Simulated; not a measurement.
# NiO2H2, a composed functional: a self-consistent calculation at fixed positions

Program: an electronic-structure code (development build), plane waves with its own PAW datasets. The cell matches entry 1548811 of the Crystallography Open Database, at 1.004 times its volume per atom.

## Input

Lengths are in Å, energies in eV and positions fractional. Keys for the starting density, mixing and convergence are left out.

```yaml
crystal:
  lattice:
    - [3.130628, 0.0, 0.0]
    - [-1.565314, 2.711205, 0.0]
    - [0.0, 0.0, 4.611639]
  atoms:
    - { symbol: Ni, position: [0.0, 0.0, 0.0], spin: 2.0 }
    - { symbol: O, position: [0.3333, 0.6667, 0.2153] }
    - { symbol: O, position: [0.6667, 0.3333, 0.7847] }
    - { symbol: H, position: [0.3333, 0.6667, 0.4537] }
    - { symbol: H, position: [0.6667, 0.3333, 0.5463] }
kpoints:
  mp_grid: { grid: [4, 4, 2], shift: [0, 0, 0] }
magnetization:
  spin_polarized: true
scf:
  occupations: { method: fermi_dirac, width: 0.021 }
hamiltonian:
  pseudopotentials: { kind: paw }
  xc: { exchange: pbe, correlation: pbe, exx: { coeff: 0.066 } }
basis:
  ecutwfc: 420
```

## Result

The hybrid ran on the mesh above. Its free energy and density were then corrected to a 7×7×4 mesh, by adding the change that a PBE run showed between the two meshes.

- Free energy: -7004.8092 eV per cell, -1400.9618 eV per atom (its zero depends on the PAW datasets)
- Valence electrons: 32
- k-points at the start of the run: 14
- Spin: collinear
- Total spin moment of the cell: about 2.0 μB

Electrons near each atom are the smooth valence density's integral over a sphere (radii in Å: Ni 1.38, O 0.95, H 0.66). The spheres may overlap, only waves up to 11 Å⁻¹ are summed, and the values aren't ionic charges. The spin moments are the program's own, from other spheres that don't overlap.

| Atom | Electrons | Spin moment, μB |
|---|---|---|
| Ni 1 | 17.73 | 1.63 |
| O 2 | 5.76 | 0.09 |
| O 3 | 5.76 | 0.09 |
| H 4 | 0.78 | 0.00 |
| H 5 | 0.78 | 0.00 |

Long-wave Fourier components of the smooth valence density, as its integral over the cell times exp(-iG·r), in electrons:

| h k l | d, Å | Re | Im |
|---|---|---|---|
| 0 0 1 | 4.612 | 16.6 | 0.00 |
| 1 0 0 | 2.711 | 8.23 | 0.00 |
| 0 1 0 | 2.711 | 8.23 | 0.00 |
| 1 -1 0 | 2.711 | 8.22 | 0.00 |
| 1 0 1 | 2.337 | 4.99 | 0.00 |
| 1 0 -1 | 2.337 | 17.7 | 0.00 |
| 0 1 1 | 2.337 | 17.7 | 0.00 |
| 0 1 -1 | 2.337 | 4.99 | 0.00 |
| 1 -1 1 | 2.337 | 17.7 | 0.00 |
| 1 -1 -1 | 2.337 | 4.99 | 0.00 |
| 0 0 2 | 2.306 | 5.62 | 0.00 |
| 0 1 2 | 1.756 | 12.9 | 0.00 |
| 0 1 -2 | 1.756 | 9.90 | 0.00 |
| 1 0 2 | 1.756 | 9.90 | 0.00 |

This state isn't known to be the ground state.
